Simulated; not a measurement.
# Sn2P2O6H2, PBE: a self-consistent calculation at fixed positions

Program: an electronic-structure code (development build), plane waves with its own PAW datasets. The cell is disordered. It was generated, and needn't be a real material.

## Input

Lengths are in Å, energies in eV and positions fractional. Keys for the starting density, mixing and convergence are left out.

```yaml
crystal:
  lattice:
    - [6.284994, 0.819748, 0.303535]
    - [-0.144768, 5.124045, 0.029452]
    - [-0.562038, 0.667196, 5.730617]
  atoms:
    - { symbol: Sn, position: [0.813612, 0.653049, 0.840979] }
    - { symbol: Sn, position: [0.11451, 0.119219, 0.916637] }
    - { symbol: P, position: [0.420345, 0.205342, 0.30177] }
    - { symbol: P, position: [0.032928, 0.952698, 0.432256] }
    - { symbol: O, position: [0.459848, 0.968513, 0.695696] }
    - { symbol: O, position: [0.719413, 0.423989, 0.451805] }
    - { symbol: O, position: [0.662537, 0.139745, 0.972528] }
    - { symbol: O, position: [0.238175, 0.645629, 0.753326] }
    - { symbol: O, position: [0.257441, 0.664158, 0.199022] }
    - { symbol: O, position: [0.608844, 0.778426, 0.230048] }
    - { symbol: H, position: [0.753399, 0.097692, 0.633326] }
    - { symbol: H, position: [0.452966, 0.708546, 0.963583] }
kpoints:
  mp_grid: { grid: [3, 4, 3], shift: [0.0, 0.0, 0.5] }
magnetization:
  spin_polarized: false
scf:
  occupations: { method: fermi_dirac }
  lower_state_search: "off"
hamiltonian:
  pseudopotentials: { kind: paw }
  xc: pbe
basis:
  ecutwfc: 420
```

## Result

- Free energy: -16971.9654 eV per cell, -1414.3305 eV per atom (its zero depends on the PAW datasets)
- Energy extrapolated to zero smearing: -16971.8293 eV per cell
- Valence electrons: 76
- k-points at the start of the run: 19
- Spin: not polarised

Electrons near each atom are the smooth valence density's integral over a sphere (radii in Å: Sn 1.40, P 1.39, O 0.95, H 0.66). The spheres may overlap, only waves up to 11 Å⁻¹ are summed, and the values aren't ionic charges.

| Atom | Electrons |
|---|---|
| Sn 1 | 11.86 |
| Sn 2 | 11.89 |
| P 3 | 3.59 |
| P 4 | 3.78 |
| O 5 | 5.29 |
| O 6 | 5.25 |
| O 7 | 5.27 |
| O 8 | 5.29 |
| O 9 | 5.29 |
| O 10 | 5.21 |
| H 11 | 0.44 |
| H 12 | 0.38 |

Long-wave Fourier components of the smooth valence density, as its integral over the cell times exp(-iG·r), in electrons:

| h k l | d, Å | Re | Im |
|---|---|---|---|
| 1 0 0 | 6.306 | -0.43 | 2.34 |
| 0 0 1 | 5.746 | 12.8 | 10.7 |
| 0 1 0 | 5.058 | 5.03 | 8.32 |
| 1 0 -1 | 4.350 | 6.93 | -9.74 |
| 1 1 0 | 4.168 | -2.38 | -8.76 |
| 1 0 1 | 4.151 | 4.75 | 5.80 |
| 0 1 1 | 4.062 | 3.98 | 2.20 |
| 1 -1 0 | 3.755 | -0.38 | -4.46 |
| 0 1 -1 | 3.577 | 6.03 | -3.06 |
| 1 1 1 | 3.499 | -1.22 | -8.68 |
| 1 -1 -1 | 3.337 | -0.40 | 4.47 |
| 1 1 -1 | 3.261 | -6.86 | 6.37 |
| 2 0 0 | 3.153 | -12.7 | -9.37 |
| 1 -1 1 | 2.980 | 11.4 | 3.56 |

This state isn't known to be the ground state.
